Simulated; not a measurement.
# KO2Yb, PBEsol: a self-consistent calculation at fixed positions

Program: an electronic-structure code (development build), plane waves with its own PAW datasets. The cell is a known structure type with other elements put in, at an estimated volume. It was generated, and needn't be a real material.

## Input

Lengths are in Å, energies in eV and positions fractional. Keys for the starting density, mixing and convergence are left out.

```yaml
crystal:
  lattice:
    - [3.40553456, 0.0, 0.0]
    - [-1.70276778, 2.94928233, 0.0]
    - [0.0, -1.96618556, 6.14915492]
  atoms:
    - { symbol: K, position: [0.0, 0.0, 0.0] }
    - { symbol: O, position: [0.24, 0.48, 0.72] }
    - { symbol: O, position: [0.76, 0.52, 0.28] }
    - { symbol: Yb, position: [0.5, 0.0, 0.5] }
kpoints:
  mp_grid: { grid: [6, 6, 3], shift: [0.0, 0.0, 0.0] }
magnetization:
  spin_polarized: false
scf:
  occupations: { method: fermi_dirac }
  lower_state_search: "off"
hamiltonian:
  pseudopotentials: { kind: paw }
  xc: pbesol
basis:
  ecutwfc: 420
```

## Result

- Free energy: -16318.4808 eV per cell, -4079.6202 eV per atom (its zero depends on the PAW datasets)
- Energy extrapolated to zero smearing: -16318.3640 eV per cell
- Valence electrons: 45
- k-points at the start of the run: 34
- Spin: not polarised

Electrons near each atom are the smooth valence density's integral over a sphere (radii in Å: K 1.40, O 0.95, Yb 1.40). The spheres may overlap, only waves up to 11 Å⁻¹ are summed, and the values aren't ionic charges.

| Atom | Electrons |
|---|---|
| K 1 | 7.98 |
| O 2 | 5.58 |
| O 3 | 5.58 |
| Yb 4 | 22.03 |

Long-wave Fourier components of the smooth valence density, as its integral over the cell times exp(-iG·r), in electrons:

| h k l | d, Å | Re | Im |
|---|---|---|---|
| 0 0 1 | 6.149 | -15.9 | 0.00 |
| 0 0 2 | 3.075 | 13.2 | 0.00 |
| 0 1 -1 | 2.912 | -10.5 | 0.00 |
| 1 0 0 | 2.912 | -10.5 | 0.00 |
| 1 -1 0 | 2.912 | -10.5 | 0.00 |
| 0 1 0 | 2.809 | 11.9 | 0.00 |
| 1 0 -1 | 2.809 | 11.9 | 0.00 |
| 1 -1 1 | 2.809 | 11.9 | 0.00 |
| 1 -1 -1 | 2.485 | 26.1 | 0.00 |
| 0 1 -2 | 2.485 | 26.1 | 0.00 |
| 1 0 1 | 2.485 | 26.1 | 0.00 |
| 0 1 1 | 2.304 | -7.60 | 0.00 |
| 1 0 -2 | 2.304 | -7.60 | 0.00 |
| 1 -1 2 | 2.304 | -7.60 | 0.00 |

This state isn't known to be the ground state.
